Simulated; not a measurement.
# Ag2Be4, PBE: a self-consistent calculation at fixed positions

Program: an electronic-structure code (development build), plane waves with its own PAW datasets. The cell is strained, with displaced atoms. It was generated, and needn't be a real material.

## Input

Lengths are in Å, energies in eV and positions fractional. Keys for the starting density, mixing and convergence are left out.

```yaml
crystal:
  lattice:
    - [-0.001812, 3.286838, 3.230173]
    - [3.121452, 0.054224, 3.174137]
    - [3.101376, 3.210727, 0.074299]
  atoms:
    - { symbol: Ag, position: [0.940403, 0.046823, 0.067573] }
    - { symbol: Ag, position: [0.268013, 0.214952, 0.301946] }
    - { symbol: Be, position: [0.602455, 0.561067, 0.628943] }
    - { symbol: Be, position: [0.161343, 0.562446, 0.654512] }
    - { symbol: Be, position: [0.638754, 0.600933, 0.127707] }
    - { symbol: Be, position: [0.586492, 0.231763, 0.593583] }
kpoints:
  mp_grid: { grid: [5, 5, 5], shift: [0.0, 0.5, 0.5] }
magnetization:
  spin_polarized: false
scf:
  occupations: { method: fermi_dirac }
  lower_state_search: "off"
hamiltonian:
  pseudopotentials: { kind: paw }
  xc: pbe
basis:
  ecutwfc: 420
```

## Result

- Free energy: -15548.5766 eV per cell, -2591.4294 eV per atom (its zero depends on the PAW datasets)
- Energy extrapolated to zero smearing: -15548.5600 eV per cell
- Valence electrons: 46
- k-points at the start of the run: 63
- Spin: not polarised

Electrons near each atom are the smooth valence density's integral over a sphere (radii in Å: Ag 1.40, Be 1.31). The spheres may overlap, only waves up to 11 Å⁻¹ are summed, and the values aren't ionic charges.

| Atom | Electrons |
|---|---|
| Ag 1 | 18.43 |
| Ag 2 | 18.41 |
| Be 3 | 2.49 |
| Be 4 | 2.41 |
| Be 5 | 2.38 |
| Be 6 | 2.79 |

Long-wave Fourier components of the smooth valence density, as its integral over the cell times exp(-iG·r), in electrons:

| h k l | d, Å | Re | Im |
|---|---|---|---|
| 1 0 0 | 3.705 | 9.97 | -8.03 |
| 1 1 1 | 3.702 | 14.7 | 8.23 |
| 0 1 0 | 3.621 | 14.2 | -17.7 |
| 0 0 1 | 3.590 | 6.98 | -17.9 |
| 1 0 1 | 3.220 | 2.17 | 4.94 |
| 1 1 0 | 3.163 | 0.76 | -0.27 |
| 0 1 1 | 3.112 | -2.40 | -7.17 |
| 2 1 1 | 2.304 | 19.4 | -3.05 |
| 1 -1 0 | 2.246 | 16.9 | 2.62 |
| 1 1 2 | 2.230 | 15.1 | -11.8 |
| 1 2 1 | 2.225 | 17.4 | -5.51 |
| 1 0 -1 | 2.212 | 15.9 | 8.85 |
| 0 1 -1 | 2.212 | 17.6 | 6.46 |
| 2 0 1 | 1.957 | 11.7 | 9.48 |

This state isn't known to be the ground state.
